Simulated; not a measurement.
# Sr2F12Pb2, LDA: a self-consistent calculation at fixed positions

Program: an electronic-structure code (development build), plane waves with its own PAW datasets. The cell is strained, with displaced atoms. It was generated, and needn't be a real material.

## Input

Lengths are in Å, energies in eV and positions fractional. Keys for the starting density, mixing and convergence are left out.

```yaml
crystal:
  lattice:
    - [5.192302, 0.015202, -0.005616]
    - [0.015202, 5.182766, 0.00758]
    - [-0.009658, 0.013036, 8.952974]
  atoms:
    - { symbol: Sr, position: [0.066383, 0.025658, 0.998294] }
    - { symbol: Sr, position: [0.974062, 0.009689, 0.488766] }
    - { symbol: F, position: [0.18871, 0.204543, 0.238592] }
    - { symbol: F, position: [0.83331, 0.145868, 0.731143] }
    - { symbol: F, position: [0.883771, 0.825665, 0.238165] }
    - { symbol: F, position: [0.159686, 0.774522, 0.73797] }
    - { symbol: F, position: [0.820173, 0.777411, 0.804511] }
    - { symbol: F, position: [0.155215, 0.809565, 0.243501] }
    - { symbol: F, position: [0.232284, 0.156576, 0.748272] }
    - { symbol: F, position: [0.747466, 0.154501, 0.258905] }
    - { symbol: F, position: [0.995003, 0.527521, 0.505141] }
    - { symbol: F, position: [0.507886, 0.014843, 0.987327] }
    - { symbol: F, position: [0.517744, 0.514474, 0.011174] }
    - { symbol: F, position: [0.547651, 0.464672, 0.484891] }
    - { symbol: Pb, position: [0.497711, 0.499268, 0.254881] }
    - { symbol: Pb, position: [0.427861, 0.479148, 0.746785] }
kpoints:
  mp_grid: { grid: [4, 4, 2], shift: [0.5, 0.5, 0.0] }
magnetization:
  spin_polarized: false
scf:
  occupations: { method: fermi_dirac, width: 0.0237 }
  lower_state_search: "off"
hamiltonian:
  pseudopotentials: { kind: paw }
  xc: lda
basis:
  ecutwfc: 420
```

## Result

- Free energy: -39615.0927 eV per cell, -2475.9433 eV per atom (its zero depends on the PAW datasets)
- Energy extrapolated to zero smearing: -39615.0887 eV per cell
- Valence electrons: 132
- k-points at the start of the run: 16
- Spin: not polarised

Electrons near each atom are the smooth valence density's integral over a sphere (radii in Å: Sr 1.40, F 0.96, Pb 1.40). The spheres may overlap, only waves up to 11 Å⁻¹ are summed, and the values aren't ionic charges.

| Atom | Electrons |
|---|---|
| Sr 1 | 8.06 |
| Sr 2 | 8.01 |
| F 3 | 6.69 |
| F 4 | 6.60 |
| F 5 | 6.76 |
| F 6 | 6.65 |
| F 7 | 6.54 |
| F 8 | 6.76 |
| F 9 | 6.72 |
| F 10 | 6.68 |
| F 11 | 6.64 |
| F 12 | 6.63 |
| F 13 | 6.63 |
| F 14 | 6.66 |
| Pb 15 | 12.01 |
| Pb 16 | 12.00 |

Long-wave Fourier components of the smooth valence density, as its integral over the cell times exp(-iG·r), in electrons:

| h k l | d, Å | Re | Im |
|---|---|---|---|
| 0 0 1 | 8.953 | 1.20 | -1.15 |
| 1 0 0 | 5.192 | 1.40 | -4.24 |
| 0 1 0 | 5.183 | 0.54 | -1.28 |
| 1 0 -1 | 4.496 | -17.0 | -4.42 |
| 0 1 1 | 4.491 | 12.6 | 2.37 |
| 1 0 1 | 4.487 | -7.85 | -2.82 |
| 0 1 -1 | 4.480 | 14.1 | 2.49 |
| 0 0 2 | 4.476 | -30.1 | 1.99 |
| 1 1 0 | 3.679 | 32.7 | 11.8 |
| 1 -1 0 | 3.657 | 34.6 | -7.48 |
| 1 1 1 | 3.403 | -5.08 | -8.94 |
| 1 1 -1 | 3.402 | -3.78 | 2.03 |
| 1 0 -2 | 3.394 | 1.73 | 9.05 |
| 0 1 2 | 3.393 | -4.59 | 0.01 |

This state isn't known to be the ground state.
